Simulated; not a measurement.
# Ca7F16, PBE: a self-consistent calculation at fixed positions

Program: an electronic-structure code (development build), plane waves with its own PAW datasets. The cell is a crystal's, with a point defect. It was generated, and needn't be a real material.

## Input

Lengths are in Å, energies in eV and positions fractional. Keys for the starting density, mixing and convergence are left out.

```yaml
crystal:
  lattice:
    - [0.0, 5.48271301, 5.48271301]
    - [5.48271301, 0.0, 5.48271301]
    - [5.48271301, 5.48271301, 0.0]
  atoms:
    - { symbol: Ca, position: [0.0, 0.0, 0.5] }
    - { symbol: Ca, position: [0.0, 0.5, 0.0] }
    - { symbol: Ca, position: [0.0, 0.5, 0.5] }
    - { symbol: Ca, position: [0.5, 0.0, 0.0] }
    - { symbol: Ca, position: [0.5, 0.0, 0.5] }
    - { symbol: Ca, position: [0.5, 0.5, 0.0] }
    - { symbol: Ca, position: [0.5, 0.5, 0.5] }
    - { symbol: F, position: [0.125, 0.125, 0.125], spin: 0.125 }
    - { symbol: F, position: [0.125, 0.125, 0.625], spin: 0.125 }
    - { symbol: F, position: [0.125, 0.625, 0.125], spin: 0.125 }
    - { symbol: F, position: [0.125, 0.625, 0.625] }
    - { symbol: F, position: [0.625, 0.125, 0.125], spin: 0.125 }
    - { symbol: F, position: [0.625, 0.125, 0.625] }
    - { symbol: F, position: [0.625, 0.625, 0.125] }
    - { symbol: F, position: [0.625, 0.625, 0.625] }
    - { symbol: F, position: [0.375, 0.375, 0.375] }
    - { symbol: F, position: [0.375, 0.375, 0.875] }
    - { symbol: F, position: [0.375, 0.875, 0.375] }
    - { symbol: F, position: [0.375, 0.875, 0.875], spin: 0.125 }
    - { symbol: F, position: [0.875, 0.375, 0.375] }
    - { symbol: F, position: [0.875, 0.375, 0.875], spin: 0.125 }
    - { symbol: F, position: [0.875, 0.875, 0.375], spin: 0.125 }
    - { symbol: F, position: [0.875, 0.875, 0.875], spin: 0.125 }
kpoints:
  mp_grid: { grid: [3, 3, 3], shift: [0.0, 0.0, 0.0] }
magnetization:
  spin_polarized: true
scf:
  occupations: { method: fermi_dirac, width: 0.0108 }
hamiltonian:
  pseudopotentials: { kind: paw }
  xc: pbe
basis:
  ecutwfc: 420
total_charge: -1
```

## Result

- Free energy: -25685.3336 eV per cell, -1116.7536 eV per atom (its zero depends on the PAW datasets)
- Energy extrapolated to zero smearing: -25685.3313 eV per cell
- Valence electrons: 183
- k-points at the start of the run: 4
- Spin: collinear
- Total spin moment of the cell: about 1.0 μB

Electrons near each atom are the smooth valence density's integral over a sphere (radii in Å: Ca 1.40, F 0.96). The spheres may overlap, only waves up to 11 Å⁻¹ are summed, and the values aren't ionic charges. The spin moments are the program's own, from other spheres that don't overlap.

| Atom | Electrons | Spin moment, μB |
|---|---|---|
| Ca 1 | 8.51 | 0.00 |
| Ca 2 | 8.51 | 0.00 |
| Ca 3 | 8.51 | 0.00 |
| Ca 4 | 8.51 | 0.00 |
| Ca 5 | 8.51 | 0.00 |
| Ca 6 | 8.51 | 0.00 |
| Ca 7 | 8.51 | 0.00 |
| F 8 | 6.67 | 0.11 |
| F 9 | 6.67 | 0.11 |
| F 10 | 6.67 | 0.11 |
| F 11 | 6.74 | 0.01 |
| F 12 | 6.67 | 0.11 |
| F 13 | 6.74 | 0.01 |
| F 14 | 6.74 | 0.01 |
| F 15 | 6.74 | 0.01 |
| F 16 | 6.74 | 0.01 |
| F 17 | 6.74 | 0.01 |
| F 18 | 6.74 | 0.01 |
| F 19 | 6.67 | 0.11 |
| F 20 | 6.74 | 0.01 |
| F 21 | 6.67 | 0.11 |
| F 22 | 6.67 | 0.11 |
| F 23 | 6.67 | 0.11 |

Long-wave Fourier components of the smooth valence density, as its integral over the cell times exp(-iG·r), in electrons:

| h k l | d, Å | Re | Im |
|---|---|---|---|
| 1 1 1 | 6.331 | -8.14 | 0.00 |
| 0 1 0 | 6.331 | -8.14 | 0.00 |
| 1 0 0 | 6.331 | -8.14 | 0.00 |
| 0 0 1 | 6.331 | -8.14 | 0.00 |
| 0 1 1 | 5.483 | -7.83 | 0.00 |
| 1 0 1 | 5.483 | -7.83 | 0.00 |
| 1 1 0 | 5.483 | -7.83 | 0.00 |
| 0 1 -1 | 3.877 | -6.69 | 0.00 |
| 1 0 -1 | 3.877 | -6.69 | 0.00 |
| 1 1 2 | 3.877 | -6.69 | 0.00 |
| 1 2 1 | 3.877 | -6.69 | 0.00 |
| 1 -1 0 | 3.877 | -6.69 | 0.00 |
| 2 1 1 | 3.877 | -6.69 | 0.00 |
| 0 2 1 | 3.306 | -6.02 | 0.00 |

This state isn't known to be the ground state.
